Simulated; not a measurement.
# La2S, PBE0: a self-consistent calculation at fixed positions

Program: an electronic-structure code (development build), plane waves with its own PAW datasets. The cell is a known structure type with other elements put in, at an estimated volume. It was generated, and needn't be a real material.

## Input

Lengths are in Å, energies in eV and positions fractional. Keys for the starting density, mixing and convergence are left out.

```yaml
crystal:
  lattice:
    - [0.0, 3.544875, 3.544875]
    - [3.544875, 0.0, 3.544875]
    - [3.544875, 3.544875, 0.0]
  atoms:
    - { symbol: La, position: [0.25, 0.25, 0.25] }
    - { symbol: La, position: [0.75, 0.75, 0.75] }
    - { symbol: S, position: [0.0, 0.0, 0.0] }
kpoints:
  mp_grid: { grid: [3, 3, 3], shift: [0, 0, 0] }
magnetization:
  spin_polarized: false
scf:
  occupations: { method: fermi_dirac }
hamiltonian:
  pseudopotentials: { kind: paw }
  xc: pbe0
basis:
  ecutwfc: 420
```

## Result

The hybrid ran on the mesh above. Its free energy and density were then corrected to a 5×5×5 mesh, by adding the change that a PBE run showed between the two meshes.

- Free energy: -13412.8712 eV per cell, -4470.9571 eV per atom (its zero depends on the PAW datasets)
- Valence electrons: 28
- k-points at the start of the run: 4
- Spin: not polarised

Electrons near each atom are the smooth valence density's integral over a sphere (radii in Å: La 1.40, S 1.32). The spheres may overlap, only waves up to 11 Å⁻¹ are summed, and the values aren't ionic charges.

| Atom | Electrons |
|---|---|
| La 1 | 8.24 |
| La 2 | 8.24 |
| S 3 | 5.38 |

Long-wave Fourier components of the smooth valence density, as its integral over the cell times exp(-iG·r), in electrons:

| h k l | d, Å | Re | Im |
|---|---|---|---|
| 0 0 1 | 4.093 | 3.79 | 0.00 |
| 0 1 0 | 4.093 | 3.79 | 0.00 |
| 1 0 0 | 4.093 | 3.79 | 0.00 |
| 1 1 1 | 4.093 | 3.79 | 0.00 |
| 0 1 1 | 3.545 | -6.69 | 0.00 |
| 1 0 1 | 3.545 | -6.69 | 0.00 |
| 1 1 0 | 3.545 | -6.69 | 0.00 |
| 0 1 -1 | 2.507 | 7.34 | 0.00 |
| 1 0 -1 | 2.507 | 7.34 | 0.00 |
| 1 1 2 | 2.507 | 7.34 | 0.00 |
| 1 2 1 | 2.507 | 7.34 | 0.00 |
| 1 -1 0 | 2.507 | 7.34 | 0.00 |
| 2 1 1 | 2.507 | 7.34 | 0.00 |
| 0 1 2 | 2.138 | 0.97 | 0.00 |

This state isn't known to be the ground state.
